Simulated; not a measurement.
# S2BiTl, a composed functional: a self-consistent calculation at fixed positions

Program: an electronic-structure code (development build), plane waves with its own PAW datasets. The cell is a crystal's, with a point defect. It was generated, and needn't be a real material.

## Input

Lengths are in Å, energies in eV and positions fractional. Keys for the starting density, mixing and convergence are left out.

```yaml
crystal:
  lattice:
    - [1.221255, -4.168297, 0.003303]
    - [1.239367, -1.901199, -3.728317]
    - [7.879709, -0.003681, -0.040376]
  atoms:
    - { symbol: S, position: [0.526242, 0.519249, 0.507379] }
    - { symbol: Bi, position: [0.834046, 0.693189, 0.745569] }
    - { symbol: S, position: [0.271995, 0.248406, 0.265075] }
    - { symbol: Tl, position: [0.992234, 0.032691, 0.013816] }
kpoints:
  mp_grid: { grid: [3, 3, 2], shift: [0, 0, 0] }
magnetization:
  spin_polarized: false
scf:
  occupations: { method: fermi_dirac }
hamiltonian:
  pseudopotentials: { kind: paw }
  xc:
    exchange: pbe
    correlation: pbe
    exx: [{ coeff: 0.299, omega: 0.921 }, { coeff: 0.105 }]
basis:
  ecutwfc: 420
```

## Result

The hybrid ran on the mesh above. Its free energy and density were then corrected to a 5×5×3 mesh, by adding the change that a PBE run showed between the two meshes.

- Free energy: -25649.5513 eV per cell, -6412.3878 eV per atom (its zero depends on the PAW datasets)
- Valence electrons: 40
- k-points at the start of the run: 10
- Spin: not polarised

Electrons near each atom are the smooth valence density's integral over a sphere (radii in Å: S 1.32, Bi 1.40, Tl 1.40). The spheres may overlap, only waves up to 11 Å⁻¹ are summed, and the values aren't ionic charges.

| Atom | Electrons |
|---|---|
| S 1 | 4.90 |
| Bi 2 | 12.61 |
| S 3 | 4.94 |
| Tl 4 | 11.17 |

Long-wave Fourier components of the smooth valence density, as its integral over the cell times exp(-iG·r), in electrons:

| h k l | d, Å | Re | Im |
|---|---|---|---|
| 0 0 1 | 7.440 | 5.28 | 7.06 |
| 0 1 0 | 3.726 | 1.49 | 4.05 |
| 1 1 1 | 3.721 | 4.27 | -6.86 |
| 0 0 2 | 3.720 | -1.31 | -1.68 |
| 1 0 0 | 3.716 | 9.24 | 5.69 |
| 0 1 1 | 3.599 | -0.87 | -6.10 |
| 1 0 1 | 3.570 | 0.00 | 4.17 |
| 1 1 0 | 3.557 | -1.20 | -0.18 |
| 1 1 2 | 3.139 | 20.2 | -5.14 |
| 1 0 -1 | 3.123 | 19.5 | -3.80 |
| 0 1 -1 | 3.116 | 20.1 | 1.82 |
| 0 1 2 | 2.904 | 7.32 | -6.44 |
| 1 0 2 | 2.879 | 1.61 | -4.51 |
| 1 1 -1 | 2.863 | 5.60 | 4.93 |

This state isn't known to be the ground state.
